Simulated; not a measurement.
# Re2Ti2ZrGa3, r2SCAN +U: a self-consistent calculation at fixed positions

Program: an electronic-structure code (development build), plane waves with its own PAW datasets. The cell is a stack of two films. It was generated, and needn't be a real material.

## Input

Lengths are in Å, energies in eV and positions fractional. Keys for the starting density, mixing and convergence are left out.

```yaml
crystal:
  lattice:
    - [3.653368, 0.015803, -0.012165]
    - [-0.015803, -3.67327, 0.001751]
    - [-0.036891, -0.005311, 11.234302]
  atoms:
    - { symbol: Re, position: [0.953741, 0.871568, 0.162355], spin: 2.0 }
    - { symbol: Re, position: [0.951167, 0.847229, 0.381273], spin: 2.0 }
    - { symbol: Ti, position: [0.401446, 0.390444, 0.048253], spin: 1.0 }
    - { symbol: Ti, position: [0.464995, 0.357435, 0.265432], spin: 1.0 }
    - { symbol: Zr, position: [0.72088, 0.064809, 0.824199] }
    - { symbol: Ga, position: [0.740494, 0.600508, 0.582968] }
    - { symbol: Ga, position: [0.26268, 0.611923, 0.825353] }
    - { symbol: Ga, position: [0.282411, 0.132413, 0.5926] }
kpoints:
  mp_grid: { grid: [5, 5, 2], shift: [0.5, 0.0, 0.5] }
magnetization:
  spin_polarized: true
scf:
  occupations: { method: cold, width: 0.0451 }
hamiltonian:
  pseudopotentials: { kind: paw }
  xc: r2scan
  hubbard:
    projectors: all-electron-ortho-atomic
    sites:
      - { species: Re, l: d, u_eff: 1.86 }
      - { species: Ti, l: d, u_eff: 5.32 }
basis:
  ecutwfc: 500
```

## Result

- Free energy: -42320.9561 eV per cell, -5290.1195 eV per atom (its zero depends on the PAW datasets)
- Energy extrapolated to zero smearing: -42320.9563 eV per cell
- Valence electrons: 105
- k-points at the start of the run: 25
- Spin: collinear
- Total spin moment of the cell: about -1.0 μB

Electrons near each atom are the smooth valence density's integral over a sphere (radii in Å: Re 1.40, Ti 1.40, Zr 1.40, Ga 1.40). The spheres may overlap, only waves up to 11 Å⁻¹ are summed, and the values aren't ionic charges. The spin moments are the program's own, from other spheres that don't overlap.

| Atom | Electrons | Spin moment, μB |
|---|---|---|
| Re 1 | 13.73 | 0.82 |
| Re 2 | 13.58 | 1.27 |
| Ti 3 | 10.80 | -1.41 |
| Ti 4 | 10.94 | -1.38 |
| Zr 5 | 10.18 | 0.01 |
| Ga 6 | 12.22 | 0.00 |
| Ga 7 | 12.57 | 0.01 |
| Ga 8 | 12.12 | -0.01 |

Long-wave Fourier components of the smooth valence density, as its integral over the cell times exp(-iG·r), in electrons:

| h k l | d, Å | Re | Im |
|---|---|---|---|
| 0 0 1 | 11.234 | -3.78 | -2.28 |
| 0 0 2 | 5.617 | -8.50 | -5.90 |
| 0 0 3 | 3.745 | -12.0 | 10.0 |
| 0 1 0 | 3.673 | -1.48 | 5.70 |
| 1 0 0 | 3.653 | -0.77 | -3.58 |
| 0 1 1 | 3.492 | -4.00 | -7.47 |
| 0 1 -1 | 3.490 | -6.43 | 0.09 |
| 1 0 -1 | 3.481 | -10.3 | 0.45 |
| 1 0 1 | 3.467 | -1.90 | -14.2 |
| 0 1 2 | 3.075 | -10.5 | -1.01 |
| 0 1 -2 | 3.073 | 4.58 | -3.93 |
| 1 0 -2 | 3.072 | -0.69 | -3.52 |
| 1 0 2 | 3.053 | -1.00 | 3.63 |
| 0 0 4 | 2.808 | -18.0 | -29.4 |

This state isn't known to be the ground state.
